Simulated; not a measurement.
# K2Zn2Sb2, PBEsol: a self-consistent calculation at fixed positions

Program: an electronic-structure code (development build), plane waves with its own PAW datasets. The cell is strained, with displaced atoms. It was generated, and needn't be a real material.

## Input

Lengths are in Å, energies in eV and positions fractional. Keys for the starting density, mixing and convergence are left out.

```yaml
crystal:
  lattice:
    - [4.518297, -0.094533, -0.121927]
    - [-2.341017, 4.049645, -0.006394]
    - [-0.281989, -0.179881, 10.864006]
  atoms:
    - { symbol: K, position: [0.018635, 0.999372, 0.998649] }
    - { symbol: K, position: [0.985933, 0.983953, 0.488052] }
    - { symbol: Zn, position: [0.366508, 0.714295, 0.759478] }
    - { symbol: Zn, position: [0.666995, 0.34959, 0.247679] }
    - { symbol: Sb, position: [0.350957, 0.68821, 0.259226] }
    - { symbol: Sb, position: [0.650841, 0.314548, 0.752026] }
kpoints:
  mp_grid: { grid: [5, 5, 2], shift: [0.5, 0.0, 0.0] }
magnetization:
  spin_polarized: false
scf:
  occupations: { method: fermi_dirac }
  lower_state_search: "off"
hamiltonian:
  pseudopotentials: { kind: paw }
  xc: pbesol
basis:
  ecutwfc: 420
```

## Result

- Free energy: -22411.9131 eV per cell, -3735.3189 eV per atom (its zero depends on the PAW datasets)
- Energy extrapolated to zero smearing: -22411.9125 eV per cell
- Valence electrons: 72
- k-points at the start of the run: 26
- Spin: not polarised

Electrons near each atom are the smooth valence density's integral over a sphere (radii in Å: K 1.40, Zn 1.40, Sb 1.40). The spheres may overlap, only waves up to 11 Å⁻¹ are summed, and the values aren't ionic charges.

| Atom | Electrons |
|---|---|
| K 1 | 7.81 |
| K 2 | 7.82 |
| Zn 3 | 11.23 |
| Zn 4 | 11.20 |
| Sb 5 | 13.20 |
| Sb 6 | 13.19 |

Long-wave Fourier components of the smooth valence density, as the integral over the cell of the density times exp(-iG·r), in electrons:

| h k l | d, Å | Re | Im |
|---|---|---|---|
| 0 0 1 | 10.848 | 0.23 | -0.54 |
| 0 0 2 | 5.424 | -31.8 | 3.93 |
| 1 -1 0 | 4.002 | -8.48 | -1.76 |
| 0 1 0 | 3.998 | -3.83 | 2.29 |
| 1 0 0 | 3.859 | -11.5 | 1.05 |
| 0 1 -1 | 3.795 | -2.82 | -3.69 |
| 1 -1 -1 | 3.792 | -2.03 | 0.94 |
| 1 -1 1 | 3.719 | 1.61 | -2.83 |
| 1 0 -1 | 3.710 | 1.70 | 0.96 |
| 0 1 1 | 3.709 | 2.71 | 2.00 |
| 0 0 3 | 3.616 | -0.54 | -1.15 |
| 1 0 1 | 3.565 | -1.77 | -2.74 |
| 0 1 -2 | 3.273 | 27.3 | -1.13 |
| 1 -1 -2 | 3.268 | 31.0 | 0.54 |

This state isn't known to be the ground state.
